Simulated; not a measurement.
# Pd4As4Se4S, PBE +U: a self-consistent calculation at fixed positions

Program: an electronic-structure code (development build), plane waves with its own PAW datasets. The cell is a crystal's, with a point defect. It was generated, and needn't be a real material.

## Input

Lengths are in Å, energies in eV and positions fractional. Keys for the starting density, mixing and convergence are left out.

```yaml
crystal:
  lattice:
    - [6.144466, 0.032197, 0.006185]
    - [0.032197, 6.164214, -0.039533]
    - [0.006185, -0.039533, 6.081938]
  atoms:
    - { symbol: Pd, position: [0.987103, 0.998807, 0.021109], spin: 1.0 }
    - { symbol: Pd, position: [0.504713, 0.997179, 0.490769], spin: 1.0 }
    - { symbol: Pd, position: [0.475551, 0.489919, 0.006186], spin: 1.0 }
    - { symbol: Pd, position: [0.007283, 0.484348, 0.516794], spin: 1.0 }
    - { symbol: As, position: [0.609212, 0.617269, 0.620329], spin: 0.0 }
    - { symbol: As, position: [0.899604, 0.377137, 0.121629], spin: 0.0 }
    - { symbol: As, position: [0.123589, 0.888368, 0.389105], spin: 0.0 }
    - { symbol: As, position: [0.391451, 0.108529, 0.877514], spin: 0.0 }
    - { symbol: Se, position: [0.373136, 0.373108, 0.378026], spin: 0.0 }
    - { symbol: Se, position: [0.118286, 0.609143, 0.885254], spin: 0.0 }
    - { symbol: Se, position: [0.879122, 0.124105, 0.621556], spin: 0.0 }
    - { symbol: Se, position: [0.628281, 0.881077, 0.124118], spin: 0.0 }
    - { symbol: S, position: [0.798054, 0.681214, 0.881915], spin: 0.0 }
kpoints:
  mp_grid: { grid: [3, 3, 3], shift: [0.0, 0.5, 0.5] }
magnetization:
  spin_polarized: true
scf:
  occupations: { method: methfessel_paxton, width: 0.0348 }
  lower_state_search: "off"
hamiltonian:
  pseudopotentials: { kind: paw }
  xc: pbe
  hubbard:
    projectors: all-electron-ortho-atomic
    sites: [{ species: Pd, l: d, u_eff: 2.37 }]
total_charge: 1
basis:
  ecutwfc: 420
```

## Result

- Free energy: -70101.9333 eV per cell, -5392.4564 eV per atom (its zero depends on the PAW datasets)
- Energy extrapolated to zero smearing: -70101.9331 eV per cell
- Valence electrons: 201
- k-points at the start of the run: 14
- Spin: collinear, with every site's spin moment under 0.01 μB

Electrons near each atom are the smooth valence density's integral over a sphere (radii in Å: Pd 1.40, As 1.40, Se 1.40, S 1.32). The spheres may overlap, only waves up to 11 Å⁻¹ are summed, and the values aren't ionic charges.

| Atom | Electrons |
|---|---|
| Pd 1 | 17.61 |
| Pd 2 | 17.51 |
| Pd 3 | 17.57 |
| Pd 4 | 17.52 |
| As 5 | 14.41 |
| As 6 | 14.00 |
| As 7 | 13.90 |
| As 8 | 13.86 |
| Se 9 | 15.06 |
| Se 10 | 15.56 |
| Se 11 | 15.02 |
| Se 12 | 15.34 |
| S 13 | 6.37 |

Long-wave Fourier components of the smooth valence density, as its integral over the cell times exp(-iG·r), in electrons:

| h k l | d, Å | Re | Im |
|---|---|---|---|
| 0 1 0 | 6.164 | -1.19 | 0.48 |
| 1 0 0 | 6.144 | 2.17 | 1.98 |
| 0 0 1 | 6.082 | 2.95 | 1.26 |
| 1 1 0 | 4.374 | -6.67 | 4.91 |
| 0 1 -1 | 4.357 | 0.34 | 10.3 |
| 1 -1 0 | 4.329 | 2.02 | 7.69 |
| 1 0 1 | 4.327 | -1.18 | 4.84 |
| 1 0 -1 | 4.318 | 5.07 | 0.75 |
| 0 1 1 | 4.301 | -5.07 | 0.32 |
| 1 1 -1 | 3.564 | 11.2 | 7.53 |
| 1 -1 1 | 3.544 | 19.7 | -4.26 |
| 1 1 1 | 3.538 | 13.7 | 4.20 |
| 1 -1 -1 | 3.509 | 15.0 | 3.89 |
| 0 2 0 | 3.082 | 53.5 | 2.67 |

This state isn't known to be the ground state.
